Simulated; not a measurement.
# Bi2Na6, r2SCAN: a self-consistent calculation at fixed positions

Program: an electronic-structure code (development build), plane waves with its own PAW datasets. The cell is strained, with displaced atoms. It was generated, and needn't be a real material.

## Input

Lengths are in Å, energies in eV and positions fractional. Keys for the starting density, mixing and convergence are left out.

```yaml
crystal:
  lattice:
    - [5.42913, 0.006648, 0.004551]
    - [-2.708808, 4.691446, -0.001824]
    - [0.008066, 0.000924, 9.638757]
  atoms:
    - { symbol: Bi, position: [0.356042, 0.670368, 0.239858] }
    - { symbol: Bi, position: [0.687065, 0.35276, 0.762555] }
    - { symbol: Na, position: [0.951702, 0.018344, 0.251549] }
    - { symbol: Na, position: [0.038828, 0.060364, 0.759038] }
    - { symbol: Na, position: [0.349582, 0.67359, 0.589843] }
    - { symbol: Na, position: [0.662925, 0.330381, 0.102929] }
    - { symbol: Na, position: [0.312546, 0.651706, 0.904501] }
    - { symbol: Na, position: [0.665978, 0.338894, 0.42685] }
kpoints:
  mp_grid: { grid: [4, 4, 2], shift: [0.0, 0.0, 0.5] }
magnetization:
  spin_polarized: false
scf:
  occupations: { method: fermi_dirac }
  lower_state_search: "off"
hamiltonian:
  pseudopotentials: { kind: paw }
  xc: r2scan
basis:
  ecutwfc: 500
```

## Result

- Free energy: -33757.4693 eV per cell, -4219.6837 eV per atom (its zero depends on the PAW datasets)
- Energy extrapolated to zero smearing: -33757.4683 eV per cell
- Valence electrons: 84
- k-points at the start of the run: 16
- Spin: not polarised

Electrons near each atom are the smooth valence density's integral over a sphere (radii in Å: Bi 1.40, Na 1.40). The spheres may overlap, only waves up to 11 Å⁻¹ are summed, and the values aren't ionic charges.

| Atom | Electrons |
|---|---|
| Bi 1 | 12.97 |
| Bi 2 | 12.97 |
| Na 3 | 8.31 |
| Na 4 | 8.29 |
| Na 5 | 8.21 |
| Na 6 | 8.23 |
| Na 7 | 8.24 |
| Na 8 | 8.21 |

Long-wave Fourier components of the smooth valence density, as the integral over the cell of the density times exp(-iG·r), in electrons:

| h k l | d, Å | Re | Im |
|---|---|---|---|
| 0 0 1 | 9.639 | 1.42 | 0.42 |
| 0 0 2 | 4.819 | -25.7 | 0.30 |
| 1 0 0 | 4.705 | -12.1 | 1.91 |
| 1 -1 0 | 4.695 | -10.7 | 4.69 |
| 0 1 0 | 4.695 | -13.5 | -2.95 |
| 1 0 1 | 4.231 | 0.64 | 1.54 |
| 1 0 -1 | 4.226 | 1.73 | -3.82 |
| 1 -1 1 | 4.223 | 6.59 | -0.65 |
| 0 1 1 | 4.221 | 5.69 | -2.47 |
| 0 1 -1 | 4.220 | -6.69 | 1.80 |
| 1 -1 -1 | 4.219 | -7.82 | 1.16 |
| 1 0 2 | 3.369 | -10.5 | 1.90 |
| 1 -1 2 | 3.365 | -9.61 | -4.12 |
| 1 0 -2 | 3.364 | -10.2 | -3.98 |

This state isn't known to be the ground state.
